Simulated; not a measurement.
# C4B4Tb2, PBE: a self-consistent calculation at fixed positions

Program: an electronic-structure code (development build), plane waves with its own PAW datasets. The cell is a known structure type with other elements put in, then strained and with its atoms displaced. It was generated, and needn't be a real material.

## Input

Lengths are in Å, energies in eV and positions fractional. Keys for the starting density, mixing and convergence are left out.

```yaml
crystal:
  lattice:
    - [5.545262, 0.011579, -0.090895]
    - [0.011579, 5.442258, 0.078667]
    - [-0.060268, 0.05216, 3.419488]
  atoms:
    - { symbol: C, position: [0.162521, 0.658566, 0.515387] }
    - { symbol: C, position: [0.333815, 0.173558, 0.497786] }
    - { symbol: C, position: [0.829681, 0.328684, 0.521478] }
    - { symbol: C, position: [0.65931, 0.836839, 0.512401] }
    - { symbol: B, position: [0.36974, 0.874303, 0.492077] }
    - { symbol: B, position: [0.138739, 0.366635, 0.492402] }
    - { symbol: B, position: [0.628016, 0.141236, 0.490099] }
    - { symbol: B, position: [0.864959, 0.636099, 0.459671] }
    - { symbol: Tb, position: [0.00114, 0.996554, 0.999575] }
    - { symbol: Tb, position: [0.498715, 0.500154, 0.994305] }
kpoints:
  mp_grid: { grid: [3, 4, 5], shift: [0.5, 0.5, 0.5] }
magnetization:
  spin_polarized: false
scf:
  occupations: { method: fermi_dirac }
  lower_state_search: "off"
hamiltonian:
  pseudopotentials: { kind: paw }
  xc: pbe
basis:
  ecutwfc: 420
```

## Result

- Free energy: -21508.3725 eV per cell, -2150.8373 eV per atom (its zero depends on the PAW datasets)
- Energy extrapolated to zero smearing: -21507.6346 eV per cell
- Valence electrons: 66
- k-points at the start of the run: 30
- Spin: not polarised

Electrons near each atom are the smooth valence density's integral over a sphere (radii in Å: C 1.06, B 1.15, Tb 1.40). The spheres may overlap, only waves up to 11 Å⁻¹ are summed, and the values aren't ionic charges.

| Atom | Electrons |
|---|---|
| C 1 | 4.15 |
| C 2 | 4.27 |
| C 3 | 4.15 |
| C 4 | 4.17 |
| B 5 | 3.53 |
| B 6 | 3.66 |
| B 7 | 3.68 |
| B 8 | 3.48 |
| Tb 9 | 17.01 |
| Tb 10 | 17.04 |

Long-wave Fourier components of the smooth valence density, as its integral over the cell times exp(-iG·r), in electrons:

| h k l | d, Å | Re | Im |
|---|---|---|---|
| 1 0 0 | 5.543 | -0.31 | -0.29 |
| 0 1 0 | 5.440 | -0.12 | -0.01 |
| 1 1 0 | 3.892 | 21.2 | 0.62 |
| 1 -1 0 | 3.873 | 21.3 | -0.23 |
| 0 0 1 | 3.417 | 8.42 | 0.64 |
| 1 0 -1 | 2.954 | 0.31 | 0.25 |
| 0 1 1 | 2.933 | 0.12 | 0.14 |
| 1 0 1 | 2.865 | 0.19 | -0.42 |
| 0 1 -1 | 2.856 | -0.06 | 0.98 |
| 2 0 0 | 2.771 | 16.9 | -0.18 |
| 0 2 0 | 2.720 | 16.4 | 0.45 |
| 1 -1 -1 | 2.622 | 25.1 | -0.34 |
| 1 1 -1 | 2.571 | 24.3 | -0.79 |
| 1 1 1 | 2.564 | 24.3 | 0.75 |

This state isn't known to be the ground state.
